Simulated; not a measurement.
# CoMn, LDA: a self-consistent calculation at fixed positions

Program: an electronic-structure code (development build), plane waves with its own PAW datasets. The cell is a known structure type with other elements put in, at an estimated volume, with no exact symmetry. It was generated, and needn't be a real material.

## Input

Lengths are in Å, energies in eV and positions fractional. Keys for the starting density, mixing and convergence are left out.

```yaml
crystal:
  lattice:
    - [3.77865532, 1.84027619, 1.81459582]
    - [1.98778548, 3.64676466, 1.89364019]
    - [1.93968523, 1.7895733, 3.70125804]
  atoms:
    - { symbol: Co, position: [0.037143049, 0.965687028, 0.999641053], spin: 2.66, spin_axis: [0.0, 0.0, 1.0] }
    - { symbol: Mn, position: [0.490210472, 0.503327209, 0.497325027], spin: 3.99, spin_axis: [0.86603, 0.0, 0.5] }
kpoints:
  mp_grid: { grid: [8, 8, 8], shift: [0.0, 0.5, 0.0] }
magnetization:
  noncollinear: true
  spin_orbit: false
scf:
  occupations: { method: fermi_dirac }
hamiltonian:
  pseudopotentials: { kind: paw }
  xc: lda
basis:
  ecutwfc: 420
```

## Result

The moments were held by a constraint that the input above leaves out: spin_locking {"lock_directions": true}.

- Free energy: -8903.1697 eV per cell, -4451.5848 eV per atom (its zero depends on the PAW datasets)
- Energy extrapolated to zero smearing: -8903.1028 eV per cell
- Valence electrons: 32
- k-points at the start of the run: 256
- Spin: spinor wavefunctions
- Total spin moment of the cell: about (0.9, 0.0, 1.7) μB

Electrons near each atom are the smooth valence density's integral over a sphere (radii in Å: Co 1.39, Mn 1.40). The spheres may overlap, only waves up to 11 Å⁻¹ are summed, and the values aren't ionic charges. The spin moments are the program's own, under a smooth weight round each atom that overlaps its neighbours', so an atom can show some of a neighbour's spin and they needn't add up to the total.

| Atom | Electrons | Spin moment (x, y, z), μB |
|---|---|---|
| Co 1 | 16.71 | 0.01, 0.00, 1.11 |
| Mn 2 | 14.69 | 0.89, 0.00, 0.51 |

Long-wave Fourier components of the smooth valence density, as its integral over the cell times exp(-iG·r), in electrons:

| h k l | d, Å | Re | Im |
|---|---|---|---|
| 1 1 1 | 4.310 | 2.16 | -0.94 |
| 0 0 1 | 2.241 | 2.15 | -0.12 |
| 1 0 0 | 2.212 | 1.88 | -2.90 |
| 0 1 0 | 2.176 | 1.91 | 2.35 |
| 1 1 0 | 2.164 | 18.2 | 0.14 |
| 2 2 2 | 2.155 | 18.1 | 0.60 |
| 0 1 1 | 2.111 | 17.5 | 2.12 |
| 1 0 1 | 2.082 | 17.3 | -1.65 |
| 2 1 1 | 1.851 | 15.4 | -1.38 |
| 1 1 2 | 1.849 | 15.6 | 0.39 |
| 1 2 1 | 1.827 | 15.3 | 1.98 |
| 2 2 1 | 1.726 | 2.01 | -0.90 |
| 1 2 2 | 1.685 | 1.81 | 1.28 |
| 2 1 2 | 1.672 | 1.78 | -2.76 |
